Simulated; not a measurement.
# Lu4I4O4, r2SCAN: a self-consistent calculation at fixed positions

Program: an electronic-structure code (development build), plane waves with its own PAW datasets. The cell is a known structure type with other elements put in, at an estimated volume, with no exact symmetry. It was generated, and needn't be a real material.

## Input

Lengths are in Å, energies in eV and positions fractional. Keys for the starting density, mixing and convergence are left out.

```yaml
crystal:
  lattice:
    - [8.19303662, 0.00062755, -0.04546991]
    - [0.00031377, 3.99952214, -0.04056188]
    - [-0.05414323, -0.09659788, 9.35304314]
  atoms:
    - { symbol: Lu, position: [0.362682, 0.743067, 0.399484] }
    - { symbol: Lu, position: [0.867644, 0.788497, 0.369824] }
    - { symbol: Lu, position: [0.134293, 0.265273, 0.60743] }
    - { symbol: Lu, position: [0.630212, 0.256874, 0.61577] }
    - { symbol: I, position: [0.129484, 0.321035, 0.171106] }
    - { symbol: I, position: [0.62934, 0.2619, 0.161496] }
    - { symbol: I, position: [0.356896, 0.792881, 0.820109] }
    - { symbol: I, position: [0.88265, 0.755964, 0.822015] }
    - { symbol: O, position: [0.378133, 0.191729, 0.505258] }
    - { symbol: O, position: [0.891336, 0.234857, 0.483365] }
    - { symbol: O, position: [0.130166, 0.746401, 0.458472] }
    - { symbol: O, position: [0.609195, 0.732715, 0.512643] }
kpoints:
  mp_grid: { grid: [3, 5, 2], shift: [0.5, 0.5, 0.0] }
magnetization:
  spin_polarized: false
scf:
  occupations: { method: gaussian, width: 0.1799 }
  lower_state_search: "off"
hamiltonian:
  pseudopotentials: { kind: paw }
  xc: r2scan
basis:
  ecutwfc: 500
```

## Result

- Free energy: -91383.3377 eV per cell, -7615.2781 eV per atom (its zero depends on the PAW datasets)
- Energy extrapolated to zero smearing: -91383.3377 eV per cell
- Valence electrons: 192
- k-points at the start of the run: 16
- Spin: not polarised

Electrons near each atom are the smooth valence density's integral over a sphere (radii in Å: Lu 1.40, I 1.40, O 0.95). The spheres may overlap, only waves up to 11 Å⁻¹ are summed, and the values aren't ionic charges.

| Atom | Electrons |
|---|---|
| Lu 1 | 23.17 |
| Lu 2 | 22.79 |
| Lu 3 | 22.72 |
| Lu 4 | 22.76 |
| I 5 | 15.13 |
| I 6 | 15.11 |
| I 7 | 15.12 |
| I 8 | 15.10 |
| O 9 | 5.79 |
| O 10 | 5.74 |
| O 11 | 5.77 |
| O 12 | 5.74 |

Long-wave Fourier components of the smooth valence density, as its integral over the cell times exp(-iG·r), in electrons:

| h k l | d, Å | Re | Im |
|---|---|---|---|
| 0 0 1 | 9.351 | -64.8 | -1.09 |
| 1 0 0 | 8.193 | 1.75 | -3.60 |
| 1 0 -1 | 6.197 | 0.05 | 8.03 |
| 1 0 1 | 6.128 | 3.86 | -0.02 |
| 0 0 2 | 4.676 | 2.79 | -0.14 |
| 2 0 0 | 4.096 | -9.59 | -0.47 |
| 1 0 -2 | 4.081 | -8.55 | -12.5 |
| 1 0 2 | 4.041 | -3.13 | 1.48 |
| 0 1 0 | 3.999 | 0.25 | 0.70 |
| 2 0 -1 | 3.768 | -3.78 | -1.85 |
| 2 0 1 | 3.737 | 9.85 | -0.64 |
| 0 1 -1 | 3.704 | -12.4 | -4.62 |
| 0 1 1 | 3.650 | 5.60 | 3.53 |
| 1 -1 0 | 3.594 | -4.82 | 2.52 |

This state isn't known to be the ground state.
